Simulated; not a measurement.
# H2Th, PBEsol with spin-orbit coupling: a self-consistent calculation at fixed positions

Program: an electronic-structure code (development build), plane waves with its own PAW datasets. The cell is a known structure type with other elements put in, then strained and with its atoms displaced. It was generated, and needn't be a real material.

## Input

Lengths are in Å, energies in eV and positions fractional. Keys for the starting density, mixing and convergence are left out.

```yaml
crystal:
  lattice:
    - [0.037734, 2.779902, 2.691816]
    - [2.864713, -0.014013, 2.743563]
    - [2.815891, 2.782827, 0.034809]
  atoms:
    - { symbol: H, position: [0.247651, 0.257445, 0.2495] }
    - { symbol: H, position: [0.746206, 0.748415, 0.757884] }
    - { symbol: Th, position: [0.999507, 0.998212, 0.02066] }
kpoints:
  mp_grid: { grid: [6, 6, 6], shift: [0.5, 0.5, 0.0] }
magnetization:
  noncollinear: true
  spin_orbit: true
scf:
  occupations: { method: fermi_dirac }
hamiltonian:
  pseudopotentials: { kind: paw_fr }
  xc: pbesol
basis:
  ecutwfc: 420
```

## Result

- Free energy: -13160.5549 eV per cell, -4386.8516 eV per atom (its zero depends on the PAW datasets)
- Energy extrapolated to zero smearing: -13160.5319 eV per cell
- Valence electrons: 14
- k-points at the start of the run: 108
- Spin: spinor wavefunctions, with every site's spin moment under 0.01 μB

Electrons near each atom are the smooth valence density's integral over a sphere (radii in Å: H 0.66, Th 1.40). The spheres may overlap, only waves up to 11 Å⁻¹ are summed, and the values aren't ionic charges.

| Atom | Electrons |
|---|---|
| H 1 | 0.67 |
| H 2 | 0.67 |
| Th 3 | 8.49 |

Long-wave Fourier components of the smooth valence density, as its integral over the cell times exp(-iG·r), in electrons:

| h k l | d, Å | Re | Im |
|---|---|---|---|
| 0 1 0 | 3.241 | 4.28 | 0.05 |
| 1 1 1 | 3.219 | 4.25 | -0.49 |
| 0 0 1 | 3.166 | 4.12 | -0.54 |
| 1 0 0 | 3.160 | 4.09 | 0.01 |
| 0 1 1 | 2.820 | 2.01 | -0.35 |
| 1 0 1 | 2.788 | 1.93 | -0.42 |
| 1 1 0 | 2.699 | 1.76 | 0.04 |
| 1 -1 0 | 1.987 | 1.96 | 0.03 |
| 1 2 1 | 1.981 | 1.94 | -0.14 |
| 1 1 2 | 1.979 | 1.91 | -0.29 |
| 0 1 -1 | 1.945 | 1.82 | 0.13 |
| 2 1 1 | 1.933 | 1.79 | -0.10 |
| 1 0 -1 | 1.920 | 1.74 | 0.15 |
| 0 2 1 | 1.710 | 0.33 | -0.04 |

This state isn't known to be the ground state.
